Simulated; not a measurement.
# Li3BrO, a composed functional: a self-consistent calculation at fixed positions

Program: an electronic-structure code (development build), plane waves with its own PAW datasets. The cell matches entry 7223666 of the Crystallography Open Database, at 1.004 times its volume per atom.

## Input

Lengths are in Å, energies in eV and positions fractional. Keys for the starting density, mixing and convergence are left out.

```yaml
crystal:
  lattice:
    - [4.061642, 0.0, 0.0]
    - [0.0, 4.061642, 0.0]
    - [0.0, 0.0, 4.061642]
  atoms:
    - { symbol: Li, position: [0.5, 0.0, 0.0] }
    - { symbol: Li, position: [0.0, 0.5, 0.0] }
    - { symbol: Li, position: [0.0, 0.0, 0.5] }
    - { symbol: Br, position: [0.5, 0.5, 0.5] }
    - { symbol: O, position: [0.0, 0.0, 0.0] }
kpoints:
  mp_grid: { grid: [5, 5, 5], shift: [0.0, 0.0, 0.0] }
magnetization:
  spin_polarized: false
scf:
  occupations: { method: fermi_dirac }
  lower_state_search: "off"
hamiltonian:
  pseudopotentials: { kind: paw }
  xc: { exchange: { slater: 0.88, pbe: 0.12 }, correlation: pbe }
basis:
  ecutwfc: 420
```

## Result

- Free energy: -3824.4675 eV per cell, -764.8935 eV per atom (its zero depends on the PAW datasets)
- Energy extrapolated to zero smearing: -3824.4675 eV per cell
- Valence electrons: 22
- k-points at the start of the run: 10
- Spin: not polarised

Electrons near each atom are the smooth valence density's integral over a sphere (radii in Å: Li 1.40, Br 1.40, O 0.95). The spheres may overlap, only waves up to 11 Å⁻¹ are summed, and the values aren't ionic charges.

| Atom | Electrons |
|---|---|
| Li 1 | 3.01 |
| Li 2 | 3.01 |
| Li 3 | 3.01 |
| Br 4 | 6.05 |
| O 5 | 5.58 |

Long-wave Fourier components of the smooth valence density, as its integral over the cell times exp(-iG·r), in electrons:

| h k l | d, Å | Re | Im |
|---|---|---|---|
| 0 0 1 | 4.062 | 3.20 | 0.00 |
| 0 1 0 | 4.062 | 3.20 | 0.00 |
| 1 0 0 | 4.062 | 3.20 | 0.00 |
| 0 1 1 | 2.872 | 5.25 | 0.00 |
| 0 1 -1 | 2.872 | 5.25 | 0.00 |
| 1 0 1 | 2.872 | 5.25 | 0.00 |
| 1 0 -1 | 2.872 | 5.25 | 0.00 |
| 1 1 0 | 2.872 | 5.25 | 0.00 |
| 1 -1 0 | 2.872 | 5.25 | 0.00 |
| 1 1 1 | 2.345 | -2.78 | 0.00 |
| 1 1 -1 | 2.345 | -2.78 | 0.00 |
| 1 -1 1 | 2.345 | -2.78 | 0.00 |
| 1 -1 -1 | 2.345 | -2.78 | 0.00 |
| 0 0 2 | 2.031 | 8.30 | 0.00 |

This state isn't known to be the ground state.
